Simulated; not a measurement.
# Ge8Fe8, a composed functional: a self-consistent calculation at fixed positions

Program: an electronic-structure code (development build), plane waves with its own PAW datasets. The cell is a slab in vacuum. It was generated, and needn't be a real material.

## Input

Lengths are in Å, energies in eV and positions fractional. Keys for the starting density, mixing and convergence are left out.

```yaml
crystal:
  lattice:
    - [4.761554, 0.0, 0.0]
    - [-0.048936, -4.791889, 0.0]
    - [0.0, 0.0, 25.08845293]
  atoms:
    - { symbol: Ge, position: [0.824679, 0.849187, 0.38073571] }
    - { symbol: Ge, position: [0.907657, 0.841581, 0.56279767] }
    - { symbol: Ge, position: [0.36961, 0.170039, 0.34509755] }
    - { symbol: Ge, position: [0.378276, 0.196585, 0.53897501] }
    - { symbol: Ge, position: [0.17997, 0.680656, 0.47610333] }
    - { symbol: Ge, position: [0.243029, 0.694602, 0.6600598] }
    - { symbol: Ge, position: [0.686548, 0.331203, 0.4387949] }
    - { symbol: Ge, position: [0.750748, 0.383304, 0.62571375] }
    - { symbol: Fe, position: [0.134459, 0.149683, 0.4380556] }
    - { symbol: Fe, position: [0.198966, 0.146568, 0.62564862] }
    - { symbol: Fe, position: [0.689885, 0.873012, 0.47730368] }
    - { symbol: Fe, position: [0.707148, 0.905637, 0.66119872] }
    - { symbol: Fe, position: [0.861828, 0.367789, 0.33880128] }
    - { symbol: Fe, position: [0.903184, 0.371508, 0.52634694] }
    - { symbol: Fe, position: [0.375251, 0.621181, 0.38132405] }
    - { symbol: Fe, position: [0.413183, 0.616015, 0.57208519] }
kpoints:
  mp_grid: { grid: [4, 4, 1], shift: [0.0, 0.0, 0.0] }
magnetization:
  spin_polarized: false
scf:
  occupations: { method: gaussian, width: 0.0185 }
  lower_state_search: "off"
hamiltonian:
  pseudopotentials: { kind: paw }
  xc: { exchange: { slater: 0.86, pbe: 0.14 }, correlation: pbe }
efield:
  axis: 3
  dipole_correction: true
  amplitude: 0.171
basis:
  ecutwfc: 420
```

## Result

- Free energy: -68800.4380 eV per cell, -4300.0274 eV per atom (its zero depends on the PAW datasets)
- Energy extrapolated to zero smearing: -68800.4354 eV per cell
- Valence electrons: 240
- k-points at the start of the run: 10
- Spin: not polarised

Electrons near each atom are the smooth valence density's integral over a sphere (radii in Å: Ge 1.40, Fe 1.40). The spheres may overlap, only waves up to 11 Å⁻¹ are summed, and the values aren't ionic charges.

| Atom | Electrons |
|---|---|
| Ge 1 | 13.05 |
| Ge 2 | 13.21 |
| Ge 3 | 12.97 |
| Ge 4 | 13.32 |
| Ge 5 | 13.22 |
| Ge 6 | 13.01 |
| Ge 7 | 13.25 |
| Ge 8 | 13.09 |
| Fe 9 | 15.86 |
| Fe 10 | 15.79 |
| Fe 11 | 15.94 |
| Fe 12 | 15.50 |
| Fe 13 | 15.43 |
| Fe 14 | 16.04 |
| Fe 15 | 15.70 |
| Fe 16 | 16.06 |

Long-wave Fourier components of the smooth valence density, as its integral over the cell times exp(-iG·r), in electrons:

| h k l | d, Å | Re | Im |
|---|---|---|---|
| 0 0 1 | 25.088 | -188 | 3.82 |
| 0 0 2 | 12.544 | 72.5 | -4.29 |
| 0 0 3 | 8.363 | 25.8 | 1.41 |
| 0 0 4 | 6.272 | -51.3 | 1.67 |
| 0 0 5 | 5.018 | 14.5 | -2.00 |
| 0 1 0 | 4.792 | -2.27 | -4.43 |
| 1 0 0 | 4.761 | 3.02 | 4.50 |
| 0 1 1 | 4.707 | -12.5 | 10.3 |
| 0 1 -1 | 4.707 | 17.7 | -3.79 |
| 1 0 1 | 4.678 | -0.24 | -3.90 |
| 1 0 -1 | 4.678 | -7.56 | -2.33 |
| 0 1 2 | 4.476 | 9.51 | -5.13 |
| 0 1 -2 | 4.476 | -15.2 | 4.09 |
| 1 0 2 | 4.451 | 0.73 | 1.30 |

This state isn't known to be the ground state.
